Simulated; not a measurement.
# CdCo2NiN, B3LYP: a self-consistent calculation at fixed positions

Program: an electronic-structure code (development build), plane waves with its own PAW datasets. The cell is a crystal's, with a point defect. It was generated, and needn't be a real material.

## Input

Lengths are in Å, energies in eV and positions fractional. Keys for the starting density, mixing and convergence are left out.

```yaml
crystal:
  lattice:
    - [3.798633, 0.01544, -0.004887]
    - [0.01544, 3.80139, -0.004911]
    - [-0.004887, -0.004911, 3.792676]
  atoms:
    - { symbol: Cd, position: [0.022209, 0.013594, 0.028563] }
    - { symbol: Co, position: [0.029611, 0.486021, 0.484824] }
    - { symbol: Co, position: [0.468402, 0.045135, 0.540853] }
    - { symbol: Ni, position: [0.474306, 0.47018, 0.948341] }
    - { symbol: "N", position: [0.52108, 0.473324, 0.470339] }
kpoints:
  mp_grid: { grid: [3, 3, 3], shift: [0, 0, 0] }
magnetization:
  spin_polarized: false
scf:
  occupations: { method: fermi_dirac }
hamiltonian:
  pseudopotentials: { kind: paw }
  xc: b3lyp
basis:
  ecutwfc: 420
```

## Result

The hybrid ran on the mesh above. Its free energy and density were then corrected to a 5×5×5 mesh, by adding the change that a BLYP run showed between the two meshes.

- Free energy: -24759.4083 eV per cell, -4951.8817 eV per atom (its zero depends on the PAW datasets)
- Valence electrons: 77
- k-points at the start of the run: 14
- Spin: not polarised

Electrons near each atom are the smooth valence density's integral over a sphere (radii in Å: Cd 1.40, Co 1.39, Ni 1.38, N 1.02). The spheres may overlap, only waves up to 11 Å⁻¹ are summed, and the values aren't ionic charges.

| Atom | Electrons |
|---|---|
| Cd 1 | 19.12 |
| Co 2 | 17.42 |
| Co 3 | 17.74 |
| Ni 4 | 18.45 |
| N 5 | 5.31 |

Long-wave Fourier components of the smooth valence density, as its integral over the cell times exp(-iG·r), in electrons:

| h k l | d, Å | Re | Im |
|---|---|---|---|
| 0 1 0 | 3.801 | -3.69 | -9.97 |
| 1 0 0 | 3.799 | -3.30 | -9.45 |
| 0 0 1 | 3.793 | -1.87 | 3.58 |
| 1 1 0 | 2.698 | 3.48 | 3.98 |
| 0 1 -1 | 2.688 | 2.52 | 3.14 |
| 1 0 -1 | 2.687 | 1.72 | 10.2 |
| 0 1 1 | 2.681 | 5.02 | -0.18 |
| 1 0 1 | 2.680 | 3.36 | -9.40 |
| 1 -1 0 | 2.676 | 6.11 | -4.26 |
| 1 1 -1 | 2.202 | 39.8 | -0.08 |
| 1 1 1 | 2.195 | 36.1 | -1.04 |
| 1 -1 1 | 2.187 | 38.7 | 1.76 |
| 1 -1 -1 | 2.187 | 35.9 | 1.77 |
| 0 2 0 | 1.901 | 36.5 | -0.61 |

This state isn't known to be the ground state.
